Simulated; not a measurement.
# H10Hf6, r2SCAN: a self-consistent calculation at fixed positions

Program: an electronic-structure code (development build), plane waves with its own PAW datasets. The cell is a known structure type with other elements put in, at an estimated volume, with no exact symmetry. It was generated, and needn't be a real material.

## Input

Lengths are in Å, energies in eV and positions fractional. Keys for the starting density, mixing and convergence are left out.

```yaml
crystal:
  lattice:
    - [5.09375806, -0.03454542, -0.05134394]
    - [-0.06642805, 9.97045871, 0.12939589]
    - [-0.03910602, 0.05125174, 3.90974691]
  atoms:
    - { symbol: H, position: [0.30451, 0.379998, 0.507976] }
    - { symbol: H, position: [0.698059, 0.614243, 0.500631] }
    - { symbol: H, position: [0.800226, 0.114243, 0.500909] }
    - { symbol: H, position: [0.190741, 0.883259, 0.508059] }
    - { symbol: Hf, position: [0.003126, 0.998692, 0.006093] }
    - { symbol: Hf, position: [0.506855, 0.497422, 0.002309] }
    - { symbol: Hf, position: [0.355834, 0.132152, 0.508094] }
    - { symbol: Hf, position: [0.643873, 0.873419, 0.492652] }
    - { symbol: Hf, position: [0.851536, 0.369288, 0.508384] }
    - { symbol: Hf, position: [0.148705, 0.62951, 0.506651] }
    - { symbol: H, position: [0.00158, 0.499978, 0.993715] }
    - { symbol: H, position: [0.49968, 0.999011, 0.99875] }
    - { symbol: H, position: [0.117516, 0.230807, 0.001194] }
    - { symbol: H, position: [0.882106, 0.773218, 0.010139] }
    - { symbol: H, position: [0.621273, 0.270233, 0.996515] }
    - { symbol: H, position: [0.383011, 0.728519, 0.007287] }
kpoints:
  mp_grid: { grid: [4, 2, 5], shift: [0.0, 0.5, 0.5] }
magnetization:
  spin_polarized: false
scf:
  occupations: { method: fermi_dirac, width: 0.0175 }
  lower_state_search: "off"
hamiltonian:
  pseudopotentials: { kind: paw }
  xc: r2scan
basis:
  ecutwfc: 500
```

## Result

- Free energy: -94553.2100 eV per cell, -5909.5756 eV per atom (its zero depends on the PAW datasets)
- Energy extrapolated to zero smearing: -94553.2076 eV per cell
- Valence electrons: 166
- k-points at the start of the run: 20
- Spin: not polarised

Electrons near each atom are the smooth valence density's integral over a sphere (radii in Å: H 0.66, Hf 1.40). The spheres may overlap, only waves up to 11 Å⁻¹ are summed, and the values aren't ionic charges.

| Atom | Electrons |
|---|---|
| H 1 | 0.59 |
| H 2 | 0.58 |
| H 3 | 0.59 |
| H 4 | 0.59 |
| Hf 5 | 23.97 |
| Hf 6 | 23.96 |
| Hf 7 | 23.86 |
| Hf 8 | 23.86 |
| Hf 9 | 23.87 |
| Hf 10 | 23.84 |
| H 11 | 0.59 |
| H 12 | 0.59 |
| H 13 | 0.58 |
| H 14 | 0.58 |
| H 15 | 0.58 |
| H 16 | 0.57 |

Long-wave Fourier components of the smooth valence density, as its integral over the cell times exp(-iG·r), in electrons:

| h k l | d, Å | Re | Im |
|---|---|---|---|
| 0 1 0 | 9.967 | 0.19 | -0.94 |
| 1 0 0 | 5.093 | -0.97 | 0.51 |
| 0 2 0 | 4.984 | 37.8 | 1.21 |
| 1 -1 0 | 4.559 | 6.08 | -1.57 |
| 1 1 0 | 4.511 | 7.39 | -0.05 |
| 0 0 1 | 3.908 | -38.7 | 0.99 |
| 0 1 1 | 3.671 | 1.50 | -1.30 |
| 0 1 -1 | 3.607 | -1.76 | 2.15 |
| 1 -2 0 | 3.585 | 59.1 | 1.63 |
| 1 2 0 | 3.539 | -59.0 | 1.04 |
| 0 3 0 | 3.322 | 0.40 | 1.43 |
| 1 0 -1 | 3.131 | -0.47 | -0.07 |
| 0 2 1 | 3.115 | 39.4 | -0.15 |
| 1 0 1 | 3.071 | 2.09 | 0.96 |

This state isn't known to be the ground state.
